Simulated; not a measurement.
# Fe2AlB2Au4Nb2, a composed functional: a self-consistent calculation at fixed positions

Program: an electronic-structure code (development build), plane waves with its own PAW datasets. The cell is a stack of two films. It was generated, and needn't be a real material.

## Input

Lengths are in Å, energies in eV and positions fractional. Keys for the starting density, mixing and convergence are left out.

```yaml
crystal:
  lattice:
    - [4.392669, 0.023394, -0.084993]
    - [1.720065, 5.236412, 0.094837]
    - [-0.144777, 0.181278, 7.691858]
  atoms:
    - { symbol: Fe, position: [0.282094, 0.728094, 0.091021] }
    - { symbol: Fe, position: [0.087018, 0.316796, 0.174792] }
    - { symbol: Al, position: [0.665135, 0.994575, 0.124903] }
    - { symbol: B, position: [0.825915, 0.624351, 0.085649] }
    - { symbol: B, position: [0.593218, 0.406354, 0.158858] }
    - { symbol: Au, position: [0.625126, 0.032654, 0.464807] }
    - { symbol: Au, position: [0.475567, 0.318128, 0.752992] }
    - { symbol: Au, position: [0.243107, 0.781378, 0.551704] }
    - { symbol: Au, position: [0.110583, 0.07347, 0.857792] }
    - { symbol: Nb, position: [0.924426, 0.380017, 0.510283] }
    - { symbol: Nb, position: [0.771874, 0.72538, 0.789976] }
kpoints:
  mp_grid: { grid: [4, 4, 3], shift: [0.0, 0.5, 0.5] }
magnetization:
  spin_polarized: false
scf:
  occupations: { method: gaussian, width: 0.0835 }
  lower_state_search: "off"
hamiltonian:
  pseudopotentials: { kind: paw }
  xc: { exchange: r2scan, correlation: pbe }
basis:
  ecutwfc: 500
```

## Result

- Free energy: -71591.6805 eV per cell, -6508.3346 eV per atom (its zero depends on the PAW datasets)
- Energy extrapolated to zero smearing: -71591.6661 eV per cell
- Valence electrons: 143
- k-points at the start of the run: 24
- Spin: not polarised

Electrons near each atom are the smooth valence density's integral over a sphere (radii in Å: Fe 1.40, Al 1.40, B 1.15, Au 1.40, Nb 1.40). The spheres may overlap, only waves up to 11 Å⁻¹ are summed, and the values aren't ionic charges.

| Atom | Electrons |
|---|---|
| Fe 1 | 15.95 |
| Fe 2 | 16.02 |
| Al 3 | 2.42 |
| B 4 | 3.29 |
| B 5 | 2.90 |
| Au 6 | 18.07 |
| Au 7 | 18.04 |
| Au 8 | 18.01 |
| Au 9 | 18.09 |
| Nb 10 | 11.09 |
| Nb 11 | 11.18 |

Long-wave Fourier components of the smooth valence density, as its integral over the cell times exp(-iG·r), in electrons:

| h k l | d, Å | Re | Im |
|---|---|---|---|
| 0 0 1 | 7.681 | -6.07 | 18.0 |
| 0 1 0 | 5.223 | 7.89 | -4.58 |
| 0 1 1 | 4.419 | -6.68 | 6.86 |
| 0 1 -1 | 4.225 | -8.82 | -7.66 |
| 1 0 0 | 4.162 | 3.67 | -18.8 |
| 1 1 0 | 3.919 | 6.03 | -5.79 |
| 0 0 2 | 3.840 | 5.66 | -12.1 |
| 1 0 -1 | 3.741 | 13.7 | -6.15 |
| 1 0 1 | 3.583 | 7.31 | -23.0 |
| 1 1 -1 | 3.508 | 9.73 | -20.7 |
| 1 1 1 | 3.474 | -2.35 | -4.85 |
| 0 1 2 | 3.168 | 25.8 | 42.2 |
| 0 1 -2 | 3.025 | 1.24 | -0.47 |
| 1 0 -2 | 2.898 | 19.8 | -1.01 |

This state isn't known to be the ground state.
